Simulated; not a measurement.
# InClPr3, r2SCAN: a self-consistent calculation at fixed positions

Program: an electronic-structure code (development build), plane waves with its own PAW datasets. The cell is a known structure type with other elements put in, then strained and with its atoms displaced. It was generated, and needn't be a real material.

## Input

Lengths are in Å, energies in eV and positions fractional. Keys for the starting density, mixing and convergence are left out.

```yaml
crystal:
  lattice:
    - [5.141794, -0.006039, -0.007051]
    - [-0.006039, 5.135701, 0.017786]
    - [-0.007051, 0.017786, 5.150964]
  atoms:
    - { symbol: In, position: [0.951926, 0.015571, 0.979155] }
    - { symbol: Cl, position: [0.503129, 0.480178, 0.50411] }
    - { symbol: Pr, position: [0.538754, 0.528657, 0.027111] }
    - { symbol: Pr, position: [0.0147, 0.523364, 0.477087] }
    - { symbol: Pr, position: [0.473603, 0.999018, 0.536362] }
kpoints:
  mp_grid: { grid: [4, 4, 4], shift: [0.5, 0.0, 0.0] }
magnetization:
  spin_polarized: false
scf:
  occupations: { method: fermi_dirac }
  lower_state_search: standard
hamiltonian:
  pseudopotentials: { kind: paw }
  xc: r2scan
basis:
  ecutwfc: 500
```

## Result

- Free energy: -27540.8990 eV per cell, -5508.1798 eV per atom (its zero depends on the PAW datasets)
- Energy extrapolated to zero smearing: -27540.5102 eV per cell
- Valence electrons: 59
- k-points at the start of the run: 32
- Spin: not polarised

Electrons near each atom are the smooth valence density's integral over a sphere (radii in Å: In 1.40, Cl 1.28, Pr 1.40). The spheres may overlap, only waves up to 11 Å⁻¹ are summed, and the values aren't ionic charges.

| Atom | Electrons |
|---|---|
| In 1 | 11.45 |
| Cl 2 | 6.79 |
| Pr 3 | 10.58 |
| Pr 4 | 10.56 |
| Pr 5 | 10.57 |

Long-wave Fourier components of the smooth valence density, as its integral over the cell times exp(-iG·r), in electrons:

| h k l | d, Å | Re | Im |
|---|---|---|---|
| 0 0 1 | 5.151 | -4.11 | 0.70 |
| 1 0 0 | 5.142 | -4.34 | 3.13 |
| 0 1 0 | 5.136 | -3.96 | 1.42 |
| 0 1 1 | 3.649 | 6.72 | 4.69 |
| 1 0 -1 | 3.644 | 5.66 | 6.38 |
| 1 -1 0 | 3.638 | 5.45 | 0.91 |
| 1 0 1 | 3.634 | 5.88 | 5.59 |
| 1 1 0 | 3.629 | 5.56 | -0.16 |
| 0 1 -1 | 3.624 | 5.72 | -4.97 |
| 1 -1 -1 | 2.981 | 19.9 | 4.58 |
| 1 1 1 | 2.971 | 19.1 | -1.77 |
| 1 1 -1 | 2.963 | 19.5 | -1.15 |
| 1 -1 1 | 2.962 | 19.2 | 3.72 |
| 0 0 2 | 2.575 | 21.1 | -0.58 |

This state isn't known to be the ground state.
